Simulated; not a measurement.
# O8Ta, a composed functional: a self-consistent calculation at fixed positions

Program: an electronic-structure code (development build), plane waves with its own PAW datasets. The system is an isolated atom, molecule or cluster in a periodic box.

## Input

Lengths are in Å, energies in eV and positions fractional. Keys for the starting density, mixing and convergence are left out.

```yaml
crystal:
  lattice:
    - [11.694555, 0.0, 0.0]
    - [0.0, 12.565924, 0.0]
    - [0.0, 0.0, 12.543149]
  atoms:
    - { symbol: O, position: [0.588305313, 0.58820949, 0.459661988] }
    - { symbol: O, position: [0.41451367, 0.596583983, 0.622889094] }
    - { symbol: O, position: [0.369266497, 0.656546834, 0.402143965] }
    - { symbol: O, position: [0.630955884, 0.516985973, 0.655923199] }
    - { symbol: Ta, position: [0.498242615, 0.482045036, 0.537371118] }
    - { symbol: O, position: [0.627295516, 0.379307601, 0.344076801] }
    - { symbol: O, position: [0.412553277, 0.426472275, 0.428584416] }
    - { symbol: O, position: [0.58517427, 0.343453166, 0.563520539] }
    - { symbol: O, position: [0.369044116, 0.402034643, 0.630242198] }
kpoints:
  mp_grid: { grid: [1, 1, 1], shift: [0.0, 0.0, 0.0] }
magnetization:
  spin_polarized: true
scf:
  occupations: { method: fermi_dirac, width: 0.0396 }
hamiltonian:
  pseudopotentials: { kind: paw }
  xc: { exchange: rpw86, correlation: lda }
basis:
  ecutwfc: 420
```

## Result

- Free energy: -14714.3309 eV per cell, -1634.9257 eV per atom (its zero depends on the PAW datasets)
- Energy extrapolated to zero smearing: -14714.3269 eV per cell
- Valence electrons: 61
- k-points at the start of the run: 1
- Spin: collinear
- Total spin moment of the cell: about 11.0 μB

Electrons near each atom are the smooth valence density's integral over a sphere (radii in Å: O 0.95, Ta 1.40). The spheres may overlap, only waves up to 11 Å⁻¹ are summed, and the values aren't ionic charges. The spin moments are the program's own, from other spheres that don't overlap.

| Atom | Electrons | Spin moment, μB |
|---|---|---|
| O 1 | 5.39 | 0.86 |
| O 2 | 5.31 | 1.09 |
| O 3 | 5.01 | 1.92 |
| O 4 | 5.22 | 1.36 |
| Ta 5 | 11.74 | -0.08 |
| O 6 | 5.01 | 1.91 |
| O 7 | 5.52 | 0.61 |
| O 8 | 5.31 | 1.08 |
| O 9 | 5.23 | 1.32 |

Long-wave Fourier components of the smooth valence density, as its integral over the cell times exp(-iG·r), in electrons:

| h k l | d, Å | Re | Im |
|---|---|---|---|
| 0 1 0 | 12.566 | -48.7 | -4.37 |
| 0 0 1 | 12.543 | -47.9 | 6.17 |
| 1 0 0 | 11.695 | -48.3 | -0.21 |
| 0 1 1 | 8.877 | 39.2 | -3.70 |
| 0 1 -1 | 8.877 | 37.4 | 9.63 |
| 1 1 0 | 8.561 | 43.4 | 3.20 |
| 1 -1 0 | 8.561 | 34.4 | -3.88 |
| 1 0 1 | 8.554 | 39.7 | -4.24 |
| 1 0 -1 | 8.554 | 37.8 | 6.15 |
| 1 1 1 | 7.071 | -35.6 | -1.10 |
| 1 1 -1 | 7.071 | -33.2 | -5.25 |
| 1 -1 1 | 7.071 | -28.5 | 10.6 |
| 1 -1 -1 | 7.071 | -28.1 | -6.45 |
| 0 2 0 | 6.283 | 21.2 | 6.18 |

This state isn't known to be the ground state.
